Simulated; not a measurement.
# Cu2TmGe2, PBEsol: a self-consistent calculation at fixed positions

Program: an electronic-structure code (development build), plane waves with its own PAW datasets. The cell is strained, with displaced atoms. It was generated, and needn't be a real material.

## Input

Lengths are in Å, energies in eV and positions fractional. Keys for the starting density, mixing and convergence are left out.

```yaml
crystal:
  lattice:
    - [-0.016694, 3.993531, -0.048856]
    - [4.08282, -0.016694, -0.099402]
    - [2.161669, 2.051628, -5.328441]
  atoms:
    - { symbol: Cu, position: [0.386011, 0.382513, 0.238412] }
    - { symbol: Cu, position: [0.631499, 0.604068, 0.762685] }
    - { symbol: Tm, position: [0.987798, 0.002133, 0.003023] }
    - { symbol: Ge, position: [0.735272, 0.236517, 0.50042] }
    - { symbol: Ge, position: [0.245272, 0.754571, 0.499802] }
kpoints:
  mp_grid: { grid: [5, 5, 4], shift: [0.0, 0.5, 0.0] }
magnetization:
  spin_polarized: false
scf:
  occupations: { method: fermi_dirac }
  lower_state_search: "off"
hamiltonian:
  pseudopotentials: { kind: paw }
  xc: pbesol
basis:
  ecutwfc: 420
```

## Result

- Free energy: -34481.4798 eV per cell, -6896.2960 eV per atom (its zero depends on the PAW datasets)
- Energy extrapolated to zero smearing: -34481.2690 eV per cell
- Valence electrons: 89
- k-points at the start of the run: 51
- Spin: not polarised

Electrons near each atom are the smooth valence density's integral over a sphere (radii in Å: Cu 1.40, Tm 1.40, Ge 1.40). The spheres may overlap, only waves up to 11 Å⁻¹ are summed, and the values aren't ionic charges.

| Atom | Electrons |
|---|---|
| Cu 1 | 18.82 |
| Cu 2 | 18.82 |
| Tm 3 | 20.80 |
| Ge 4 | 13.06 |
| Ge 5 | 13.07 |

Long-wave Fourier components of the smooth valence density, as the integral over the cell of the density times exp(-iG·r), in electrons:

| h k l | d, Å | Re | Im |
|---|---|---|---|
| 0 0 1 | 5.248 | -1.78 | -0.37 |
| 0 1 1 | 3.866 | -5.75 | -1.48 |
| 1 0 1 | 3.763 | -5.57 | 2.46 |
| 0 1 0 | 3.741 | -5.55 | -1.23 |
| 1 0 0 | 3.702 | -5.89 | 2.56 |
| 1 -1 0 | 2.866 | 24.7 | -2.01 |
| 1 1 1 | 2.840 | 24.9 | -1.45 |
| 0 1 2 | 2.722 | 34.2 | -0.09 |
| 1 0 2 | 2.664 | 30.7 | -0.50 |
| 0 0 2 | 2.624 | 5.36 | -0.39 |
| 1 0 -1 | 2.600 | 32.3 | 0.51 |
| 0 1 -1 | 2.594 | 29.1 | 0.77 |
| 1 1 2 | 2.554 | 32.9 | 1.86 |
| 1 -1 -1 | 2.534 | 31.5 | 2.13 |

This state isn't known to be the ground state. Spin polarisation was switched off, and a magnetic state may lie much lower.
